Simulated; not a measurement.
# Y2Ag2As2, a composed functional: a self-consistent calculation at fixed positions

Program: an electronic-structure code (development build), plane waves with its own PAW datasets. The cell is a known structure type with other elements put in, then strained and with its atoms displaced. It was generated, and needn't be a real material.

## Input

Lengths are in Å, energies in eV and positions fractional. Keys for the starting density, mixing and convergence are left out.

```yaml
crystal:
  lattice:
    - [4.52323, -0.049782, -0.006308]
    - [-2.304728, 3.787282, -0.037011]
    - [-0.011548, -0.084903, 7.884125]
  atoms:
    - { symbol: "Y", position: [0.100268, 0.027895, 0.038408] }
    - { symbol: "Y", position: [0.001741, 0.057222, 0.453017] }
    - { symbol: Ag, position: [0.346034, 0.638882, 0.751616] }
    - { symbol: Ag, position: [0.65498, 0.367486, 0.237078] }
    - { symbol: As, position: [0.290552, 0.66681, 0.245264] }
    - { symbol: As, position: [0.654185, 0.279897, 0.747924] }
kpoints:
  mp_grid: { grid: [5, 5, 3], shift: [0.5, 0.5, 0.0] }
magnetization:
  spin_polarized: false
scf:
  occupations: { method: fermi_dirac }
  lower_state_search: "off"
hamiltonian:
  pseudopotentials: { kind: paw }
  xc: { exchange: r2scan, correlation: pbe }
basis:
  ecutwfc: 500
```

## Result

- Free energy: -32656.6480 eV per cell, -5442.7747 eV per atom (its zero depends on the PAW datasets)
- Energy extrapolated to zero smearing: -32656.5878 eV per cell
- Valence electrons: 90
- k-points at the start of the run: 38
- Spin: not polarised

Electrons near each atom are the smooth valence density's integral over a sphere (radii in Å: Y 1.40, Ag 1.40, As 1.40). The spheres may overlap, only waves up to 11 Å⁻¹ are summed, and the values aren't ionic charges.

| Atom | Electrons |
|---|---|
| Y 1 | 8.92 |
| Y 2 | 8.82 |
| Ag 3 | 18.22 |
| Ag 4 | 18.43 |
| As 5 | 14.44 |
| As 6 | 14.16 |

Long-wave Fourier components of the smooth valence density, as its integral over the cell times exp(-iG·r), in electrons:

| h k l | d, Å | Re | Im |
|---|---|---|---|
| 0 0 1 | 7.883 | 2.01 | -4.99 |
| 0 0 2 | 3.941 | -41.4 | -2.50 |
| 1 -1 0 | 3.915 | -11.6 | -0.89 |
| 1 0 0 | 3.838 | -14.1 | -5.73 |
| 0 1 0 | 3.761 | -14.5 | -4.39 |
| 1 -1 1 | 3.518 | -12.0 | -8.78 |
| 1 -1 -1 | 3.495 | 10.8 | -1.84 |
| 1 0 -1 | 3.469 | -3.91 | 3.53 |
| 1 0 1 | 3.432 | 0.37 | -9.58 |
| 0 1 -1 | 3.423 | 0.74 | 0.03 |
| 0 1 1 | 3.366 | -1.88 | 1.42 |
| 1 -1 2 | 2.789 | 23.1 | 1.04 |
| 1 0 -2 | 2.769 | 28.1 | -3.09 |
| 1 -1 -2 | 2.766 | 30.4 | -1.94 |

This state isn't known to be the ground state.
